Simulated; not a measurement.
# Ru4Fe8O8, PBE +U: a self-consistent calculation at fixed positions

Program: an electronic-structure code (development build), plane waves with its own PAW datasets. The cell is a known structure type with other elements put in, at an estimated volume. It was generated, and needn't be a real material.

## Input

Lengths are in Å, energies in eV and positions fractional. Keys for the starting density, mixing and convergence are left out.

```yaml
crystal:
  lattice:
    - [4.93834554, 5.4093877, 0.0]
    - [-4.93834554, 5.4093877, 0.0]
    - [2.46917326, 2.70469385, -4.00609357]
  atoms:
    - { symbol: Ru, position: [0.234, 0.125, 0.782] }
    - { symbol: Ru, position: [0.734, 0.625, 0.782] }
    - { symbol: Ru, position: [0.266, 0.375, 0.218] }
    - { symbol: Ru, position: [0.766, 0.875, 0.218] }
    - { symbol: Fe, position: [0.0, 0.5, 0.0] }
    - { symbol: Fe, position: [0.5, 0.0, 0.0] }
    - { symbol: Fe, position: [0.25, 0.75, 0.0] }
    - { symbol: Fe, position: [0.75, 0.25, 0.0] }
    - { symbol: O, position: [0.066, 0.768, 0.404] }
    - { symbol: O, position: [0.566, 0.268, 0.404] }
    - { symbol: O, position: [0.28, 0.982, 0.404] }
    - { symbol: O, position: [0.78, 0.482, 0.404] }
    - { symbol: O, position: [0.434, 0.732, 0.596] }
    - { symbol: O, position: [0.934, 0.232, 0.596] }
    - { symbol: O, position: [0.22, 0.518, 0.596] }
    - { symbol: O, position: [0.72, 0.018, 0.596] }
    - { symbol: Fe, position: [0.0, 0.0, 0.5] }
    - { symbol: Fe, position: [0.5, 0.5, 0.5] }
    - { symbol: Fe, position: [0.25, 0.75, 0.5] }
    - { symbol: Fe, position: [0.75, 0.25, 0.5] }
kpoints:
  mp_grid: { grid: [4, 3, 5], shift: [0.5, 0.5, 0.5] }
magnetization:
  spin_polarized: true
scf:
  occupations: { method: fermi_dirac }
hamiltonian:
  pseudopotentials: { kind: paw }
  xc: pbe
  hubbard:
    projectors: all-electron-ortho-atomic
    sites:
      - { species: Fe, l: d, u_eff: 1.11 }
      - { species: Ru, l: d, u_eff: 1.44 }
basis:
  ecutwfc: 420
```

## Result

- Free energy: -63863.1799 eV per cell, -3193.1590 eV per atom (its zero depends on the PAW datasets)
- Energy extrapolated to zero smearing: -63862.9104 eV per cell
- Valence electrons: 240
- k-points at the start of the run: 30
- Spin: collinear

Electrons near each atom are the smooth valence density's integral over a sphere (radii in Å: Ru 1.40, Fe 1.40, O 0.95). The spheres may overlap, only waves up to 11 Å⁻¹ are summed, and the values aren't ionic charges. The spin moments are the program's own, from other spheres that don't overlap.

| Atom | Electrons | Spin moment, μB |
|---|---|---|
| Ru 1 | 14.87 | 0.74 |
| Ru 2 | 14.87 | 0.74 |
| Ru 3 | 14.87 | 0.74 |
| Ru 4 | 14.87 | 0.74 |
| Fe 5 | 17.55 | 2.00 |
| Fe 6 | 17.55 | 2.00 |
| Fe 7 | 17.55 | 2.00 |
| Fe 8 | 17.55 | 2.00 |
| O 9 | 6.08 | 0.02 |
| O 10 | 6.08 | 0.02 |
| O 11 | 6.08 | 0.02 |
| O 12 | 6.08 | 0.02 |
| O 13 | 6.08 | 0.02 |
| O 14 | 6.08 | 0.02 |
| O 15 | 6.08 | 0.02 |
| O 16 | 6.08 | 0.02 |
| Fe 17 | 18.30 | -1.28 |
| Fe 18 | 18.30 | -1.28 |
| Fe 19 | 18.30 | -1.28 |
| Fe 20 | 18.30 | -1.28 |

Long-wave Fourier components of the smooth valence density, as its integral over the cell times exp(-iG·r), in electrons:

| h k l | d, Å | Re | Im |
|---|---|---|---|
| 1 1 0 | 4.483 | 31.1 | 0.00 |
| 1 1 1 | 4.483 | -31.1 | 0.00 |
| 1 -1 1 | 4.204 | -27.1 | 0.00 |
| 1 -1 0 | 4.204 | -27.1 | 0.00 |
| 0 0 1 | 4.006 | -23.0 | 0.00 |
| 2 2 1 | 2.705 | -5.96 | 0.00 |
| 0 2 -1 | 2.697 | -38.1 | 0.00 |
| 2 0 0 | 2.697 | -38.1 | 0.00 |
| 2 0 2 | 2.697 | 38.1 | 0.00 |
| 0 2 1 | 2.697 | 38.1 | 0.00 |
| 2 -2 1 | 2.469 | 61.2 | 0.00 |
| 1 1 2 | 2.395 | 70.3 | 0.00 |
| 1 1 -1 | 2.395 | -70.3 | 0.00 |
| 1 -1 2 | 2.349 | -29.7 | 0.00 |

This state isn't known to be the ground state.
